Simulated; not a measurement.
# Br4Cl8, r2SCAN: a self-consistent calculation at fixed positions

Program: an electronic-structure code (development build), plane waves with its own PAW datasets. The cell is a known structure type with other elements put in, then strained and with its atoms displaced. It was generated, and needn't be a real material.

## Input

Lengths are in Å, energies in eV and positions fractional. Keys for the starting density, mixing and convergence are left out.

```yaml
crystal:
  lattice:
    - [0.005353, 7.266591, -0.0208]
    - [7.244065, 0.005353, 0.011691]
    - [3.614192, 3.654681, -6.532855]
  atoms:
    - { symbol: Br, position: [0.247472, 0.248166, 0.500469] }
    - { symbol: Br, position: [0.753243, 0.757467, 0.49562] }
    - { symbol: Cl, position: [0.775823, 0.272256, 0.746441] }
    - { symbol: Cl, position: [0.271187, 0.466165, 0.757745] }
    - { symbol: Cl, position: [0.467321, 0.969295, 0.76114] }
    - { symbol: Cl, position: [0.972406, 0.769612, 0.756409] }
    - { symbol: Cl, position: [0.721074, 0.53424, 0.246038] }
    - { symbol: Cl, position: [0.230099, 0.722747, 0.237838] }
    - { symbol: Cl, position: [0.040447, 0.242527, 0.235734] }
    - { symbol: Cl, position: [0.524463, 0.035408, 0.244718] }
    - { symbol: Br, position: [0.507495, 0.000949, 0.996868] }
    - { symbol: Br, position: [0.002413, 0.495694, 0.999075] }
kpoints:
  mp_grid: { grid: [3, 3, 3], shift: [0.0, 0.5, 0.0] }
magnetization:
  spin_polarized: false
scf:
  occupations: { method: fermi_dirac }
  lower_state_search: "off"
hamiltonian:
  pseudopotentials: { kind: paw }
  xc: r2scan
basis:
  ecutwfc: 500
```

## Result

- Free energy: -19835.4204 eV per cell, -1652.9517 eV per atom (its zero depends on the PAW datasets)
- Energy extrapolated to zero smearing: -19835.2289 eV per cell
- Valence electrons: 84
- k-points at the start of the run: 14
- Spin: not polarised

Electrons near each atom are the smooth valence density's integral over a sphere (radii in Å: Br 1.40, Cl 1.28). The spheres may overlap, only waves up to 11 Å⁻¹ are summed, and the values aren't ionic charges.

| Atom | Electrons |
|---|---|
| Br 1 | 5.75 |
| Br 2 | 5.74 |
| Cl 3 | 6.18 |
| Cl 4 | 6.19 |
| Cl 5 | 6.18 |
| Cl 6 | 6.17 |
| Cl 7 | 6.13 |
| Cl 8 | 6.16 |
| Cl 9 | 6.22 |
| Cl 10 | 6.16 |
| Br 11 | 6.40 |
| Br 12 | 6.44 |

Long-wave Fourier components of the smooth valence density, as its integral over the cell times exp(-iG·r), in electrons:

| h k l | d, Å | Re | Im |
|---|---|---|---|
| 0 0 1 | 6.528 | 1.74 | 0.00 |
| 1 0 1 | 6.365 | -0.32 | -0.07 |
| 0 1 0 | 6.343 | -0.49 | -0.36 |
| 1 0 0 | 6.334 | -0.04 | -0.66 |
| 0 1 1 | 6.326 | 0.01 | 0.87 |
| 1 1 1 | 5.134 | -14.3 | 0.57 |
| 1 -1 0 | 5.126 | -14.2 | 0.55 |
| 1 -1 1 | 4.044 | -16.5 | 0.08 |
| 1 1 2 | 4.039 | -16.1 | -1.14 |
| 1 1 0 | 4.032 | -17.5 | 0.30 |
| 1 -1 -1 | 4.019 | -16.6 | 0.98 |
| 1 0 2 | 3.743 | 0.19 | -0.30 |
| 0 1 -1 | 3.736 | -0.22 | -0.45 |
| 0 1 2 | 3.725 | -0.09 | 0.41 |

This state isn't known to be the ground state.
